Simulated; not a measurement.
# La2Pt4, a composed functional: a self-consistent calculation at fixed positions

Program: an electronic-structure code (development build), plane waves with its own PAW datasets. The cell is a known structure type with other elements put in, at an estimated volume. It was generated, and needn't be a real material.

## Input

Lengths are in Å, energies in eV and positions fractional. Keys for the starting density, mixing and convergence are left out.

```yaml
crystal:
  lattice:
    - [0.0, 3.908702, 3.908702]
    - [3.908702, 0.0, 3.908702]
    - [3.908702, 3.908702, 0.0]
  atoms:
    - { symbol: La, position: [0.0, 0.0, 0.0] }
    - { symbol: La, position: [0.25, 0.25, 0.25] }
    - { symbol: Pt, position: [0.625, 0.625, 0.625] }
    - { symbol: Pt, position: [0.125, 0.625, 0.625] }
    - { symbol: Pt, position: [0.625, 0.625, 0.125] }
    - { symbol: Pt, position: [0.625, 0.125, 0.625] }
kpoints:
  mp_grid: { grid: [4, 4, 4], shift: [0.0, 0.0, 0.0] }
magnetization:
  spin_polarized: false
scf:
  occupations: { method: tetrahedron }
  lower_state_search: "off"
hamiltonian:
  pseudopotentials: { kind: paw }
  xc: { exchange: b88, correlation: pbe }
basis:
  ecutwfc: 420
```

## Result

- Free energy: -62808.9391 eV per cell, -10468.1565 eV per atom (its zero depends on the PAW datasets)
- Valence electrons: 94
- k-points at the start of the run: 8
- Spin: not polarised

Electrons near each atom are the smooth valence density's integral over a sphere (radii in Å: La 1.40, Pt 1.40). The spheres may overlap, only waves up to 11 Å⁻¹ are summed, and the values aren't ionic charges.

| Atom | Electrons |
|---|---|
| La 1 | 8.30 |
| La 2 | 8.30 |
| Pt 3 | 17.05 |
| Pt 4 | 17.05 |
| Pt 5 | 17.05 |
| Pt 6 | 17.05 |

Long-wave Fourier components of the smooth valence density, as its integral over the cell times exp(-iG·r), in electrons:

| h k l | d, Å | Re | Im |
|---|---|---|---|
| 0 0 1 | 4.513 | -13.4 | 13.4 |
| 0 1 0 | 4.513 | -13.4 | 13.4 |
| 1 0 0 | 4.513 | -13.4 | 13.4 |
| 1 1 1 | 4.513 | -13.4 | -13.4 |
| 1 1 2 | 2.764 | 6.72 | 0.00 |
| 1 2 1 | 2.764 | 6.72 | 0.00 |
| 1 -1 0 | 2.764 | 6.72 | 0.00 |
| 2 1 1 | 2.764 | 6.72 | 0.00 |
| 0 1 -1 | 2.764 | 6.72 | 0.00 |
| 1 0 -1 | 2.764 | 6.72 | 0.00 |
| 1 2 0 | 2.357 | 14.1 | 14.1 |
| 1 2 2 | 2.357 | 14.1 | -14.1 |
| 1 -1 1 | 2.357 | 14.1 | -14.1 |
| 1 -1 -1 | 2.357 | 14.1 | 14.1 |

This state isn't known to be the ground state.
